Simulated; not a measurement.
# Li6Hg2, PBE: a self-consistent calculation at fixed positions

Program: an electronic-structure code (development build), plane waves with its own PAW datasets. The cell is a slab in vacuum. It was generated, and needn't be a real material.

## Input

Lengths are in Å, energies in eV and positions fractional. Keys for the starting density, mixing and convergence are left out.

```yaml
crystal:
  lattice:
    - [4.79495, 0.0, 0.0]
    - [2.406777, 4.118547, 0.0]
    - [0.0, 0.0, 23.19456012]
  atoms:
    - { symbol: Li, position: [0.29698, 0.311718, 0.36646524] }
    - { symbol: Li, position: [0.698317, 0.547798, 0.52346049] }
    - { symbol: Li, position: [0.975714, 0.969914, 0.43759073] }
    - { symbol: Li, position: [0.287544, 0.234894, 0.59797964] }
    - { symbol: Hg, position: [0.284645, 0.293914, 0.47958339] }
    - { symbol: Hg, position: [0.65295, 0.512266, 0.63353476] }
    - { symbol: Li, position: [0.646062, 0.608266, 0.39845308] }
    - { symbol: Li, position: [0.981047, 0.915794, 0.56175121] }
kpoints:
  mp_grid: { grid: [4, 5, 1], shift: [0.0, 0.0, 0.0] }
magnetization:
  spin_polarized: false
scf:
  occupations: { method: fermi_dirac }
  lower_state_search: "off"
hamiltonian:
  pseudopotentials: { kind: paw }
  xc: pbe
efield:
  axis: 3
  dipole_correction: true
  amplitude: -0.225
basis:
  ecutwfc: 420
```

## Result

- Free energy: -28855.3269 eV per cell, -3606.9159 eV per atom (its zero depends on the PAW datasets)
- Energy extrapolated to zero smearing: -28855.2566 eV per cell
- Valence electrons: 58
- k-points at the start of the run: 11
- Spin: not polarised

Electrons near each atom are the smooth valence density's integral over a sphere (radii in Å: Li 1.40, Hg 1.40). The spheres may overlap, only waves up to 11 Å⁻¹ are summed, and the values aren't ionic charges.

| Atom | Electrons |
|---|---|
| Li 1 | 2.50 |
| Li 2 | 2.73 |
| Li 3 | 2.59 |
| Li 4 | 2.62 |
| Hg 5 | 18.60 |
| Hg 6 | 18.53 |
| Li 7 | 2.48 |
| Li 8 | 2.53 |

Long-wave Fourier components of the smooth valence density, as its integral over the cell times exp(-iG·r), in electrons:

| h k l | d, Å | Re | Im |
|---|---|---|---|
| 0 0 1 | 23.195 | -48.1 | 10.4 |
| 0 0 2 | 11.597 | 24.9 | -12.2 |
| 0 0 3 | 7.731 | -3.01 | 3.39 |
| 0 0 4 | 5.799 | -6.04 | 10.3 |
| 0 0 5 | 4.639 | 0.78 | -20.1 |
| 1 1 0 | 4.148 | -5.73 | -6.58 |
| 1 0 0 | 4.140 | -10.9 | -2.22 |
| 0 1 0 | 4.119 | -19.8 | -14.3 |
| 1 1 1 | 4.083 | 17.9 | 9.81 |
| 1 1 -1 | 4.083 | -2.82 | -4.93 |
| 1 0 1 | 4.075 | -3.10 | 0.33 |
| 1 0 -1 | 4.075 | 18.4 | 10.9 |
| 0 1 1 | 4.055 | 11.8 | 4.29 |
| 0 1 -1 | 4.055 | 16.8 | 23.3 |

This state isn't known to be the ground state.
